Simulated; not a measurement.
# Br4Au4SnMn3N, a composed functional: a self-consistent calculation at fixed positions

Program: an electronic-structure code (development build), plane waves with its own PAW datasets. The cell is a stack of two films. It was generated, and needn't be a real material.

## Input

Lengths are in Å, energies in eV and positions fractional. Keys for the starting density, mixing and convergence are left out.

```yaml
crystal:
  lattice:
    - [4.224131, -0.003256, -0.052539]
    - [0.003256, -4.190235, 0.036334]
    - [-0.216468, -0.149699, 17.441411]
  atoms:
    - { symbol: Br, position: [0.174328, 0.791647, 0.296093] }
    - { symbol: Br, position: [0.184717, 0.783468, 0.680559] }
    - { symbol: Br, position: [0.697484, 0.349541, 0.431518] }
    - { symbol: Br, position: [0.730145, 0.300719, 0.070746] }
    - { symbol: Au, position: [0.894048, 0.566871, 0.198007] }
    - { symbol: Au, position: [0.934267, 0.077547, 0.555889] }
    - { symbol: Au, position: [0.437948, 0.023633, 0.197179] }
    - { symbol: Au, position: [0.43379, 0.587878, 0.564232] }
    - { symbol: Sn, position: [0.420106, 0.427588, 0.831883] }
    - { symbol: Mn, position: [0.869426, 0.436146, 0.940461] }
    - { symbol: Mn, position: [0.421543, 0.930094, 0.946621] }
    - { symbol: Mn, position: [0.928274, 0.938498, 0.837482] }
    - { symbol: "N", position: [0.91175, 0.921675, 0.944891] }
kpoints:
  mp_grid: { grid: [4, 4, 1], shift: [0.0, 0.0, 0.5] }
magnetization:
  spin_polarized: false
scf:
  occupations: { method: fermi_dirac }
  lower_state_search: "off"
hamiltonian:
  pseudopotentials: { kind: paw }
  xc: { exchange: b88, correlation: pbe }
basis:
  ecutwfc: 420
```

## Result

- Free energy: -82082.7336 eV per cell, -6314.0564 eV per atom (its zero depends on the PAW datasets)
- Energy extrapolated to zero smearing: -82082.4882 eV per cell
- Valence electrons: 168
- k-points at the start of the run: 10
- Spin: not polarised

Electrons near each atom are the smooth valence density's integral over a sphere (radii in Å: Br 1.40, Au 1.40, Sn 1.40, Mn 1.40, N 1.02). The spheres may overlap, only waves up to 11 Å⁻¹ are summed, and the values aren't ionic charges.

| Atom | Electrons |
|---|---|
| Br 1 | 6.43 |
| Br 2 | 6.09 |
| Br 3 | 5.99 |
| Br 4 | 6.14 |
| Au 5 | 17.96 |
| Au 6 | 17.70 |
| Au 7 | 17.91 |
| Au 8 | 17.73 |
| Sn 9 | 12.23 |
| Mn 10 | 14.60 |
| Mn 11 | 14.34 |
| Mn 12 | 14.51 |
| N 13 | 4.84 |

Long-wave Fourier components of the smooth valence density, as its integral over the cell times exp(-iG·r), in electrons:

| h k l | d, Å | Re | Im |
|---|---|---|---|
| 0 0 1 | 17.435 | 19.3 | 8.78 |
| 0 0 2 | 8.718 | 8.69 | -2.27 |
| 0 0 3 | 5.812 | -42.2 | 67.5 |
| 0 0 4 | 4.359 | 0.77 | 8.99 |
| 1 0 0 | 4.223 | 2.76 | 9.74 |
| 0 1 0 | 4.190 | 5.06 | 7.76 |
| 1 0 -1 | 4.128 | -4.05 | 5.22 |
| 0 1 1 | 4.090 | 4.03 | 1.80 |
| 1 0 1 | 4.081 | 5.39 | 12.9 |
| 0 1 -1 | 4.058 | 5.45 | -2.63 |
| 1 0 -2 | 3.838 | 2.08 | 7.10 |
| 0 1 2 | 3.802 | 1.58 | -8.14 |
| 1 0 2 | 3.764 | -4.72 | 16.1 |
| 0 1 -2 | 3.751 | -2.84 | -13.3 |

This state isn't known to be the ground state.
